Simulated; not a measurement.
# O2Rh2Te2, a composed functional: a self-consistent calculation at fixed positions

Program: an electronic-structure code (development build), plane waves with its own PAW datasets. The cell is a known structure type with other elements put in, at an estimated volume. It was generated, and needn't be a real material.

## Input

Lengths are in Å, energies in eV and positions fractional. Keys for the starting density, mixing and convergence are left out.

```yaml
crystal:
  lattice:
    - [3.731797, 0.0, 0.0]
    - [0.0, 3.731797, 0.0]
    - [0.0, 0.0, 6.841023]
  atoms:
    - { symbol: O, position: [0.0, 0.5, 0.18] }
    - { symbol: O, position: [0.5, 0.0, 0.82] }
    - { symbol: Rh, position: [0.0, 0.0, 0.0] }
    - { symbol: Rh, position: [0.5, 0.5, 0.0] }
    - { symbol: Te, position: [0.0, 0.5, 0.63] }
    - { symbol: Te, position: [0.5, 0.0, 0.37] }
kpoints:
  mp_grid: { grid: [5, 5, 3], shift: [0.0, 0.0, 0.0] }
magnetization:
  spin_polarized: false
scf:
  occupations: { method: methfessel_paxton, width: 0.0258 }
  lower_state_search: "off"
hamiltonian:
  pseudopotentials: { kind: paw }
  xc:
    exchange: { pbe: { weight: 1.0, kappa: 1.284, mu: 0.1643 } }
    correlation: lda
basis:
  ecutwfc: 420
```

## Result

- Free energy: -27952.2967 eV per cell, -4658.7161 eV per atom (its zero depends on the PAW datasets)
- Energy extrapolated to zero smearing: -27952.2966 eV per cell
- Valence electrons: 78
- k-points at the start of the run: 12
- Spin: not polarised

Electrons near each atom are the smooth valence density's integral over a sphere (radii in Å: O 0.95, Rh 1.40, Te 1.40). The spheres may overlap, only waves up to 11 Å⁻¹ are summed, and the values aren't ionic charges.

| Atom | Electrons |
|---|---|
| O 1 | 5.53 |
| O 2 | 5.53 |
| Rh 3 | 16.26 |
| Rh 4 | 16.26 |
| Te 5 | 13.95 |
| Te 6 | 13.95 |

Long-wave Fourier components of the smooth valence density, as its integral over the cell times exp(-iG·r), in electrons:

| h k l | d, Å | Re | Im |
|---|---|---|---|
| 0 0 1 | 6.841 | 16.2 | 0.00 |
| 0 0 2 | 3.421 | 16.2 | 0.00 |
| 0 1 1 | 3.276 | 0.00 | -6.23 |
| 0 1 -1 | 3.276 | 0.00 | 6.23 |
| 1 0 1 | 3.276 | 0.00 | 6.23 |
| 1 0 -1 | 3.276 | 0.00 | -6.23 |
| 1 1 0 | 2.639 | -5.62 | 0.00 |
| 1 -1 0 | 2.639 | -5.62 | 0.00 |
| 0 1 2 | 2.522 | 0.00 | 21.6 |
| 0 1 -2 | 2.522 | 0.00 | -21.6 |
| 1 0 2 | 2.522 | 0.00 | -21.6 |
| 1 0 -2 | 2.522 | 0.00 | 21.6 |
| 1 1 1 | 2.462 | 25.0 | 0.00 |
| 1 1 -1 | 2.462 | 25.0 | 0.00 |

This state isn't known to be the ground state.
